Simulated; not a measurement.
# Ca2Sb2Cu2, r2SCAN with spin-orbit coupling: a self-consistent calculation at fixed positions

Program: an electronic-structure code (development build), plane waves with its own PAW datasets. The cell matches entry 1540131 of the Crystallography Open Database, at 1.011 times its volume per atom.

## Input

Lengths are in Å, energies in eV and positions fractional. Keys for the starting density, mixing and convergence are left out.

```yaml
crystal:
  lattice:
    - [4.466947, 0.0, 0.0]
    - [-2.233474, 3.868491, 0.0]
    - [0.0, 0.0, 8.175185]
  atoms:
    - { symbol: Ca, position: [0.0, 0.0, 0.0] }
    - { symbol: Ca, position: [0.0, 0.0, 0.5] }
    - { symbol: Sb, position: [0.3333, 0.6667, 0.75] }
    - { symbol: Sb, position: [0.6666, 0.3333, 0.25] }
    - { symbol: Cu, position: [0.3333, 0.6667, 0.25] }
    - { symbol: Cu, position: [0.6666, 0.3333, 0.75] }
kpoints:
  mp_grid: { grid: [5, 5, 3], shift: [0.0, 0.0, 0.0] }
magnetization:
  noncollinear: true
  spin_orbit: true
scf:
  occupations: { method: fermi_dirac, width: 0.0162 }
hamiltonian:
  pseudopotentials: { kind: paw_fr }
  xc: r2scan
basis:
  ecutwfc: 500
```

## Result

- Free energy: -29882.6082 eV per cell, -4980.4347 eV per atom (its zero depends on the PAW datasets)
- Energy extrapolated to zero smearing: -29882.6076 eV per cell
- Valence electrons: 88
- k-points at the start of the run: 18
- Spin: spinor wavefunctions, with every site's spin moment under 0.01 μB

Electrons near each atom are the smooth valence density's integral over a sphere (radii in Å: Ca 1.40, Sb 1.40, Cu 1.40). The spheres may overlap, only waves up to 11 Å⁻¹ are summed, and the values aren't ionic charges.

| Atom | Electrons |
|---|---|
| Ca 1 | 8.40 |
| Ca 2 | 8.40 |
| Sb 3 | 13.35 |
| Sb 4 | 13.35 |
| Cu 5 | 18.57 |
| Cu 6 | 18.57 |

Long-wave Fourier components of the smooth valence density, as its integral over the cell times exp(-iG·r), in electrons:

| h k l | d, Å | Re | Im |
|---|---|---|---|
| 0 0 2 | 4.088 | -40.9 | 0.00 |
| 0 1 0 | 3.869 | -13.4 | 0.00 |
| 1 0 0 | 3.869 | -13.5 | -0.01 |
| 1 -1 0 | 3.869 | -13.5 | -0.01 |
| 0 1 1 | 3.497 | 9.49 | 0.00 |
| 0 1 -1 | 3.497 | -9.49 | 0.00 |
| 1 0 1 | 3.497 | -9.49 | 0.00 |
| 1 0 -1 | 3.497 | 9.49 | 0.00 |
| 1 -1 1 | 3.497 | 9.49 | 0.00 |
| 1 -1 -1 | 3.497 | -9.49 | 0.00 |
| 0 1 2 | 2.810 | 33.1 | 0.00 |
| 0 1 -2 | 2.810 | 33.1 | 0.00 |
| 1 0 2 | 2.810 | 33.1 | 0.01 |
| 1 0 -2 | 2.810 | 33.1 | 0.01 |

This state isn't known to be the ground state.
